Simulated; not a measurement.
# Pt3Mg3Be3, HSE06: a self-consistent calculation at fixed positions

Program: an electronic-structure code (development build), plane waves with its own PAW datasets. The cell is a known structure type with other elements put in, then strained and with its atoms displaced. It was generated, and needn't be a real material.

## Input

Lengths are in Å, energies in eV and positions fractional. Keys for the starting density, mixing and convergence are left out.

```yaml
crystal:
  lattice:
    - [6.59421, 0.000823, 0.000482]
    - [-3.296392, 5.710481, -1.3e-05]
    - [0.000265, 0.000145, 3.624031]
  atoms:
    - { symbol: Pt, position: [0.344941, 0.676536, 0.505026] }
    - { symbol: Pt, position: [0.669276, 0.321324, 0.490229] }
    - { symbol: Mg, position: [0.246992, 0.003677, 0.505082] }
    - { symbol: Mg, position: [0.755384, 0.766249, 0.488155] }
    - { symbol: Mg, position: [0.994734, 0.244683, 0.495962] }
    - { symbol: Pt, position: [0.001361, 0.000675, 0.014203] }
    - { symbol: Be, position: [0.583094, 0.990758, 0.999719] }
    - { symbol: Be, position: [0.417796, 0.413358, 0.001771] }
    - { symbol: Be, position: [0.003664, 0.598567, 0.003509] }
kpoints:
  mp_grid: { grid: [2, 2, 3], shift: [0, 0, 0] }
magnetization:
  spin_polarized: false
scf:
  occupations: { method: fermi_dirac }
hamiltonian:
  pseudopotentials: { kind: paw }
  xc: hse06
basis:
  ecutwfc: 420
```

## Result

The hybrid ran on the mesh above. Its free energy and density were then corrected to a 3×3×5 mesh, by adding the change that a PBE run showed between the two meshes.

- Free energy: -43627.6835 eV per cell, -4847.5204 eV per atom (its zero depends on the PAW datasets)
- Valence electrons: 90
- k-points at the start of the run: 8
- Spin: not polarised

Electrons near each atom are the smooth valence density's integral over a sphere (radii in Å: Pt 1.40, Mg 1.40, Be 1.31). The spheres may overlap, only waves up to 11 Å⁻¹ are summed, and the values aren't ionic charges.

| Atom | Electrons |
|---|---|
| Pt 1 | 17.05 |
| Pt 2 | 17.03 |
| Mg 3 | 9.59 |
| Mg 4 | 9.60 |
| Mg 5 | 9.58 |
| Pt 6 | 17.42 |
| Be 7 | 1.53 |
| Be 8 | 1.43 |
| Be 9 | 1.44 |

Long-wave Fourier components of the smooth valence density, as its integral over the cell times exp(-iG·r), in electrons:

| h k l | d, Å | Re | Im |
|---|---|---|---|
| 1 0 0 | 5.711 | 7.53 | 0.87 |
| 0 1 0 | 5.711 | 11.0 | -0.23 |
| 1 -1 0 | 5.710 | 7.21 | 1.35 |
| 0 0 1 | 3.624 | -33.5 | -2.09 |
| 1 1 0 | 3.297 | 27.8 | -13.6 |
| 2 -1 0 | 3.297 | 26.8 | 10.7 |
| 1 -2 0 | 3.297 | 28.9 | -14.5 |
| 1 0 1 | 3.060 | 16.4 | -1.91 |
| 0 1 1 | 3.060 | 11.7 | -0.40 |
| 1 -1 1 | 3.060 | 14.7 | -2.50 |
| 0 1 -1 | 3.060 | 12.9 | 0.98 |
| 1 0 -1 | 3.060 | 13.1 | 0.26 |
| 1 -1 -1 | 3.060 | 15.6 | 0.12 |
| 2 0 0 | 2.856 | -5.03 | 1.31 |

This state isn't known to be the ground state.
